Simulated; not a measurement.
# Ag2Au2Te4, HSE06: a self-consistent calculation at fixed positions

Program: an electronic-structure code (development build), plane waves with its own PAW datasets. The cell is a crystal's, with a point defect. It was generated, and needn't be a real material.

## Input

Lengths are in Å, energies in eV and positions fractional. Keys for the starting density, mixing and convergence are left out.

```yaml
crystal:
  lattice:
    - [5.155611, -0.003465, 0.081885]
    - [-0.002988, 4.46849, -0.083671]
    - [0.124071, -0.140819, 7.91996]
  atoms:
    - { symbol: Ag, position: [0.998533, 0.024184, 0.0071] }
    - { symbol: Au, position: [0.003744, 0.041872, 0.506498] }
    - { symbol: Au, position: [0.493578, 0.526427, 0.982103] }
    - { symbol: Ag, position: [0.499378, 0.511356, 0.513924] }
    - { symbol: Te, position: [0.624427, 0.986685, 0.230206] }
    - { symbol: Te, position: [0.391334, 0.998499, 0.735594] }
    - { symbol: Te, position: [0.110539, 0.505577, 0.264027] }
    - { symbol: Te, position: [0.884281, 0.501853, 0.753542] }
kpoints:
  mp_grid: { grid: [2, 3, 2], shift: [0, 0, 0] }
magnetization:
  spin_polarized: false
scf:
  occupations: { method: fermi_dirac, width: 0.0287 }
hamiltonian:
  pseudopotentials: { kind: paw }
  xc: hse06
basis:
  ecutwfc: 420
```

## Result

The hybrid ran on the mesh above. Its free energy and density were then corrected to a 4×4×3 mesh, by adding the change that a PBE run showed between the two meshes.

- Free energy: -69427.6454 eV per cell, -8678.4557 eV per atom (its zero depends on the PAW datasets)
- Valence electrons: 140
- k-points at the start of the run: 8
- Spin: not polarised

Electrons near each atom are the smooth valence density's integral over a sphere (radii in Å: Ag 1.40, Au 1.40, Te 1.40). The spheres may overlap, only waves up to 11 Å⁻¹ are summed, and the values aren't ionic charges.

| Atom | Electrons |
|---|---|
| Ag 1 | 18.08 |
| Au 2 | 17.82 |
| Au 3 | 17.83 |
| Ag 4 | 18.05 |
| Te 5 | 14.05 |
| Te 6 | 14.08 |
| Te 7 | 14.02 |
| Te 8 | 14.09 |

Long-wave Fourier components of the smooth valence density, as the integral over the cell of the density times exp(-iG·r), in electrons:

| h k l | d, Å | Re | Im |
|---|---|---|---|
| 0 0 1 | 7.913 | -0.51 | 3.54 |
| 1 0 0 | 5.154 | 0.39 | 0.35 |
| 0 1 0 | 4.466 | -0.47 | -0.97 |
| 1 0 1 | 4.382 | 0.65 | -1.57 |
| 1 0 -1 | 4.258 | -0.09 | 6.65 |
| 0 0 2 | 3.957 | 12.5 | -4.27 |
| 0 1 -1 | 3.952 | 2.02 | 5.73 |
| 0 1 1 | 3.830 | 3.62 | -0.14 |
| 1 -1 0 | 3.376 | 21.8 | 9.71 |
| 1 1 0 | 3.374 | 21.1 | -7.99 |
| 1 0 2 | 3.187 | 1.52 | 0.44 |
| 1 -1 1 | 3.161 | 25.9 | 3.04 |
| 1 1 -1 | 3.112 | -24.8 | -0.64 |
| 1 1 1 | 3.096 | 25.7 | 3.76 |

This state isn't known to be the ground state.
